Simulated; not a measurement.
# F6MnPt, r2SCAN +U: a self-consistent calculation at fixed positions

Program: an electronic-structure code (development build), plane waves with its own PAW datasets. The cell is a known structure type with other elements put in, at an estimated volume. It was generated, and needn't be a real material.

## Input

Lengths are in Å, energies in eV and positions fractional. Keys for the starting density, mixing and convergence are left out.

```yaml
crystal:
  lattice:
    - [4.938241, 0.0, 0.0]
    - [-2.46912, 4.276644, 0.0]
    - [-2.46912, 1.425548, 4.703129]
  atoms:
    - { symbol: F, position: [0.248, 0.085, 0.787] }
    - { symbol: F, position: [0.915, 0.376, 0.787] }
    - { symbol: F, position: [0.624, 0.752, 0.787] }
    - { symbol: F, position: [0.752, 0.915, 0.213] }
    - { symbol: F, position: [0.085, 0.624, 0.213] }
    - { symbol: F, position: [0.376, 0.248, 0.213] }
    - { symbol: Mn, position: [0.5, 0.5, 0.5] }
    - { symbol: Pt, position: [0.0, 0.0, 0.0] }
kpoints:
  mp_grid: { grid: [5, 5, 4], shift: [0.0, 0.0, 0.5] }
magnetization:
  spin_polarized: true
scf:
  occupations: { method: fermi_dirac }
hamiltonian:
  pseudopotentials: { kind: paw }
  xc: r2scan
  hubbard:
    projectors: atomic
    sites: [{ species: Mn, l: d, u_eff: 6.16 }]
    double_counting: amf
basis:
  ecutwfc: 500
```

## Result

- Free energy: -21301.2778 eV per cell, -2662.6597 eV per atom (its zero depends on the PAW datasets)
- Energy extrapolated to zero smearing: -21301.2778 eV per cell
- Valence electrons: 75
- k-points at the start of the run: 50
- Spin: collinear
- Total spin moment of the cell: about 1.0 μB

Electrons near each atom are the smooth valence density's integral over a sphere (radii in Å: F 0.96, Mn 1.40, Pt 1.40). The spheres may overlap, only waves up to 11 Å⁻¹ are summed, and the values aren't ionic charges. The spin moments are the program's own, from other spheres that don't overlap.

| Atom | Electrons | Spin moment, μB |
|---|---|---|
| F 1 | 6.83 | 0.00 |
| F 2 | 6.83 | 0.00 |
| F 3 | 6.83 | 0.00 |
| F 4 | 6.83 | 0.00 |
| F 5 | 6.83 | 0.00 |
| F 6 | 6.83 | 0.00 |
| Mn 7 | 13.91 | 0.86 |
| Pt 8 | 18.66 | 0.02 |

Eigenvalues of the Hubbard occupation matrices (spin up; spin down):

- Mn 7 3d: 0.06 0.06 0.99 0.99 1.00; 0.04 0.09 0.09 1.00 1.00

Long-wave Fourier components of the smooth valence density, as its integral over the cell times exp(-iG·r), in electrons:

| h k l | d, Å | Re | Im |
|---|---|---|---|
| 0 0 1 | 4.703 | 10.5 | 0.00 |
| 0 1 0 | 4.093 | 3.32 | 0.00 |
| 1 -1 -1 | 4.093 | 3.32 | 0.00 |
| 1 0 0 | 4.093 | 3.32 | 0.00 |
| 1 -1 0 | 3.657 | 26.4 | 0.00 |
| 0 1 1 | 3.657 | 26.4 | 0.00 |
| 1 0 -1 | 3.657 | 26.4 | 0.00 |
| 0 1 -1 | 2.721 | 17.6 | 0.00 |
| 1 -1 -2 | 2.721 | 17.6 | 0.00 |
| 1 0 1 | 2.721 | 17.6 | 0.00 |
| 1 -2 -1 | 2.469 | 3.66 | 0.00 |
| 1 1 0 | 2.469 | 3.66 | 0.00 |
| 2 -1 -1 | 2.469 | 3.66 | 0.00 |
| 1 -1 1 | 2.355 | -1.11 | 0.00 |

This state isn't known to be the ground state.
